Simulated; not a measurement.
# HfCo2Sn, PBE: a self-consistent calculation at fixed positions

Program: an electronic-structure code (development build), plane waves with its own PAW datasets. The cell is a known structure type with other elements put in, at an estimated volume, with no exact symmetry. It was generated, and needn't be a real material.

## Input

Lengths are in Å, energies in eV and positions fractional. Keys for the starting density, mixing and convergence are left out.

```yaml
crystal:
  lattice:
    - [0.056141, 3.000862, 3.100943]
    - [3.140738, 0.049094, 3.10799]
    - [3.206445, 3.073616, -0.016613]
  atoms:
    - { symbol: Hf, position: [0.038038, 0.009166, 0.940136] }
    - { symbol: Co, position: [0.222936, 0.241746, 0.275777], spin: 2.34, spin_axis: [-0.8922, -0.33112, -0.30716] }
    - { symbol: Co, position: [0.7243, 0.755233, 0.764593], spin: 2.34, spin_axis: [0.43686, 0.76774, -0.46875] }
    - { symbol: Sn, position: [0.453233, 0.515626, 0.510538] }
kpoints:
  mp_grid: { grid: [5, 5, 5], shift: [0.0, 0.5, 0.0] }
magnetization:
  noncollinear: true
  spin_orbit: false
scf:
  occupations: { method: fermi_dirac, width: 0.0392 }
hamiltonian:
  pseudopotentials: { kind: paw }
  xc: pbe
basis:
  ecutwfc: 420
```

## Result

The moments were held by a constraint that the input above leaves out: spin_locking {"lock_directions": true}.

- Free energy: -31998.4923 eV per cell, -7999.6231 eV per atom (its zero depends on the PAW datasets)
- Energy extrapolated to zero smearing: -31998.4810 eV per cell
- Valence electrons: 74
- k-points at the start of the run: 63
- Spin: spinor wavefunctions, with every site's spin moment under 0.01 μB

Electrons near each atom are the smooth valence density's integral over a sphere (radii in Å: Hf 1.40, Co 1.39, Sn 1.40). The spheres may overlap, only waves up to 11 Å⁻¹ are summed, and the values aren't ionic charges.

| Atom | Electrons |
|---|---|
| Hf 1 | 24.34 |
| Co 2 | 17.00 |
| Co 3 | 17.03 |
| Sn 4 | 12.60 |

Long-wave Fourier components of the smooth valence density, as the integral over the cell of the density times exp(-iG·r), in electrons:

| h k l | d, Å | Re | Im |
|---|---|---|---|
| 0 0 1 | 3.627 | 7.68 | 7.92 |
| 1 1 1 | 3.600 | 9.68 | 0.31 |
| 0 1 0 | 3.524 | 11.1 | -0.19 |
| 1 0 0 | 3.513 | 9.85 | -7.21 |
| 0 1 1 | 3.144 | -0.33 | 7.32 |
| 1 1 0 | 3.113 | -0.07 | -8.13 |
| 1 0 1 | 3.011 | -0.10 | 3.27 |
| 1 1 2 | 2.219 | 38.9 | 4.69 |
| 1 0 -1 | 2.215 | 36.5 | 0.31 |
| 1 2 1 | 2.209 | 40.1 | 1.68 |
| 0 1 -1 | 2.172 | 38.1 | -2.96 |
| 2 1 1 | 2.156 | 38.1 | 4.61 |
| 1 -1 0 | 2.133 | 38.0 | 2.96 |
| 0 1 2 | 1.911 | 4.54 | 8.31 |
